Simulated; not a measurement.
# Br6Ti2Rb2, a composed functional: a self-consistent calculation at fixed positions

Program: an electronic-structure code (development build), plane waves with its own PAW datasets. The cell is a known structure type with other elements put in, at an estimated volume. It was generated, and needn't be a real material.

## Input

Lengths are in Å, energies in eV and positions fractional. Keys for the starting density, mixing and convergence are left out.

```yaml
crystal:
  lattice:
    - [3.749754, 6.494763, 0.0]
    - [-3.749754, 6.494763, 0.0]
    - [0.0, 0.0, 6.227059]
  atoms:
    - { symbol: Br, position: [0.163, 0.163, 0.25] }
    - { symbol: Br, position: [0.837, 0.326, 0.75] }
    - { symbol: Br, position: [0.674, 0.163, 0.25] }
    - { symbol: Br, position: [0.837, 0.837, 0.75] }
    - { symbol: Br, position: [0.163, 0.674, 0.25] }
    - { symbol: Br, position: [0.326, 0.837, 0.75] }
    - { symbol: Ti, position: [0.0, 0.0, 0.0] }
    - { symbol: Ti, position: [0.0, 0.0, 0.5] }
    - { symbol: Rb, position: [0.3333, 0.3334, 0.75] }
    - { symbol: Rb, position: [0.6666, 0.6667, 0.25] }
kpoints:
  mp_grid: { grid: [3, 3, 3], shift: [0.0, 0.0, 0.5] }
magnetization:
  spin_polarized: false
scf:
  occupations: { method: gaussian, width: 0.0141 }
  lower_state_search: "off"
hamiltonian:
  pseudopotentials: { kind: paw }
  xc: { exchange: { rpbe: 0.34, rpw86: 0.66 }, correlation: pbesol }
basis:
  ecutwfc: 420
```

## Result

- Free energy: -28540.8753 eV per cell, -2854.0875 eV per atom (its zero depends on the PAW datasets)
- Energy extrapolated to zero smearing: -28540.8746 eV per cell
- Valence electrons: 84
- k-points at the start of the run: 8
- Spin: not polarised

Electrons near each atom are the smooth valence density's integral over a sphere (radii in Å: Br 1.40, Ti 1.40, Rb 1.40). The spheres may overlap, only waves up to 11 Å⁻¹ are summed, and the values aren't ionic charges.

| Atom | Electrons |
|---|---|
| Br 1 | 6.15 |
| Br 2 | 6.15 |
| Br 3 | 6.15 |
| Br 4 | 6.15 |
| Br 5 | 6.15 |
| Br 6 | 6.15 |
| Ti 7 | 10.88 |
| Ti 8 | 10.88 |
| Rb 9 | 7.42 |
| Rb 10 | 7.42 |

Long-wave Fourier components of the smooth valence density, as its integral over the cell times exp(-iG·r), in electrons:

| h k l | d, Å | Re | Im |
|---|---|---|---|
| 0 1 0 | 6.495 | 20.5 | 0.00 |
| 1 0 0 | 6.495 | 20.5 | 0.00 |
| 1 1 0 | 6.495 | 20.5 | 0.00 |
| 0 1 1 | 4.495 | 2.61 | 0.00 |
| 0 1 -1 | 4.495 | -2.61 | 0.00 |
| 1 0 1 | 4.495 | 2.61 | 0.00 |
| 1 0 -1 | 4.495 | -2.61 | 0.00 |
| 1 1 1 | 4.495 | -2.61 | 0.00 |
| 1 1 -1 | 4.495 | 2.61 | 0.00 |
| 1 -1 0 | 3.750 | 19.5 | 0.01 |
| 2 1 0 | 3.750 | 19.5 | 0.00 |
| 1 2 0 | 3.750 | 19.5 | 0.00 |
| 0 2 0 | 3.247 | 1.20 | 0.00 |
| 2 0 0 | 3.247 | 1.20 | 0.00 |

This state isn't known to be the ground state.
